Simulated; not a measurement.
# AgMg2Pr, PBE: a self-consistent calculation at fixed positions

Program: an electronic-structure code (development build), plane waves with its own PAW datasets. The cell is strained, with displaced atoms. It was generated, and needn't be a real material.

## Input

Lengths are in Å, energies in eV and positions fractional. Keys for the starting density, mixing and convergence are left out.

```yaml
crystal:
  lattice:
    - [-0.031793, 3.637795, 3.667376]
    - [3.61783, -0.021447, 3.65703]
    - [3.622725, 3.632344, -0.026342]
  atoms:
    - { symbol: Ag, position: [0.974046, 0.98551, 0.001182] }
    - { symbol: Mg, position: [0.209005, 0.25702, 0.256785] }
    - { symbol: Mg, position: [0.724407, 0.729615, 0.753237] }
    - { symbol: Pr, position: [0.502407, 0.469797, 0.550402] }
kpoints:
  mp_grid: { grid: [4, 4, 4], shift: [0.5, 0.0, 0.5] }
magnetization:
  spin_polarized: false
scf:
  occupations: { method: fermi_dirac }
  lower_state_search: "off"
hamiltonian:
  pseudopotentials: { kind: paw }
  xc: pbe
basis:
  ecutwfc: 420
```

## Result

- Free energy: -18372.0745 eV per cell, -4593.0186 eV per atom (its zero depends on the PAW datasets)
- Energy extrapolated to zero smearing: -18371.8004 eV per cell
- Valence electrons: 52
- k-points at the start of the run: 32
- Spin: not polarised

Electrons near each atom are the smooth valence density's integral over a sphere (radii in Å: Ag 1.40, Mg 1.40, Pr 1.40). The spheres may overlap, only waves up to 11 Å⁻¹ are summed, and the values aren't ionic charges.

| Atom | Electrons |
|---|---|
| Ag 1 | 17.98 |
| Mg 2 | 8.93 |
| Mg 3 | 8.94 |
| Pr 4 | 10.47 |

Long-wave Fourier components of the smooth valence density, as its integral over the cell times exp(-iG·r), in electrons:

| h k l | d, Å | Re | Im |
|---|---|---|---|
| 1 0 0 | 4.236 | 7.77 | 2.80 |
| 0 0 1 | 4.227 | 7.44 | 2.45 |
| 0 1 0 | 4.220 | 5.89 | -0.20 |
| 1 1 1 | 4.187 | 7.62 | 5.08 |
| 1 1 0 | 3.675 | 5.97 | 1.00 |
| 1 0 1 | 3.646 | 5.65 | -2.84 |
| 0 1 1 | 3.636 | 5.90 | 0.13 |
| 1 0 -1 | 2.598 | 28.0 | 6.35 |
| 0 1 -1 | 2.594 | 28.1 | 4.21 |
| 1 -1 0 | 2.584 | 28.3 | 2.07 |
| 2 1 1 | 2.583 | 26.5 | 9.21 |
| 1 2 1 | 2.572 | 27.4 | 7.24 |
| 1 1 2 | 2.565 | 27.5 | 3.15 |
| 1 1 -1 | 2.220 | 5.92 | 0.82 |

This state isn't known to be the ground state.
